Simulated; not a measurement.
# Bi2O4ClGd, r2SCAN: a self-consistent calculation at fixed positions

Program: an electronic-structure code (development build), plane waves with its own PAW datasets. The cell is strained, with displaced atoms. It was generated, and needn't be a real material.

## Input

Lengths are in Å, energies in eV and positions fractional. Keys for the starting density, mixing and convergence are left out.

```yaml
crystal:
  lattice:
    - [3.905115, -0.008244, 0.040893]
    - [-0.008244, 3.702964, -0.048193]
    - [0.094135, -0.11094, 9.014218]
  atoms:
    - { symbol: Bi, position: [0.509257, 0.555533, 0.724825] }
    - { symbol: Bi, position: [0.492144, 0.494444, 0.285209] }
    - { symbol: O, position: [0.502777, 0.984986, 0.85371] }
    - { symbol: O, position: [0.01756, 0.520489, 0.845342] }
    - { symbol: O, position: [0.467634, 0.000927, 0.145968] }
    - { symbol: O, position: [0.001856, 0.478736, 0.163072] }
    - { symbol: Cl, position: [0.991891, 0.00073, 0.51072] }
    - { symbol: Gd, position: [0.005866, 0.998075, 0.009958] }
kpoints:
  mp_grid: { grid: [5, 5, 2], shift: [0.5, 0.5, 0.5] }
magnetization:
  spin_polarized: false
scf:
  occupations: { method: fermi_dirac }
  lower_state_search: standard
hamiltonian:
  pseudopotentials: { kind: paw }
  xc: r2scan
basis:
  ecutwfc: 500
```

## Result

- Free energy: -37523.8495 eV per cell, -4690.4812 eV per atom (its zero depends on the PAW datasets)
- Energy extrapolated to zero smearing: -37523.7765 eV per cell
- Valence electrons: 79
- k-points at the start of the run: 25
- Spin: not polarised

Electrons near each atom are the smooth valence density's integral over a sphere (radii in Å: Bi 1.40, O 0.95, Cl 1.28, Gd 1.40). The spheres may overlap, only waves up to 11 Å⁻¹ are summed, and the values aren't ionic charges.

| Atom | Electrons |
|---|---|
| Bi 1 | 12.92 |
| Bi 2 | 12.70 |
| O 3 | 5.81 |
| O 4 | 5.74 |
| O 5 | 5.76 |
| O 6 | 5.76 |
| Cl 7 | 6.22 |
| Gd 8 | 15.96 |

Long-wave Fourier components of the smooth valence density, as its integral over the cell times exp(-iG·r), in electrons:

| h k l | d, Å | Re | Im |
|---|---|---|---|
| 0 0 1 | 9.011 | 18.4 | -0.55 |
| 0 0 2 | 4.505 | -8.46 | -0.92 |
| 1 0 0 | 3.905 | -2.05 | -1.71 |
| 0 1 0 | 3.702 | -1.44 | 3.41 |
| 1 0 1 | 3.610 | 9.16 | -2.41 |
| 1 0 -1 | 3.556 | 12.0 | -0.71 |
| 0 1 -1 | 3.455 | 16.3 | -0.02 |
| 0 1 1 | 3.394 | 6.85 | 0.10 |
| 0 0 3 | 3.003 | -2.10 | -1.35 |
| 1 0 2 | 2.982 | 26.6 | -2.43 |
| 1 0 -2 | 2.921 | 26.5 | 2.64 |
| 0 1 -2 | 2.896 | 28.9 | 0.83 |
| 0 1 2 | 2.825 | 26.9 | -4.88 |
| 1 -1 0 | 2.692 | 9.37 | 1.89 |

This state isn't known to be the ground state.
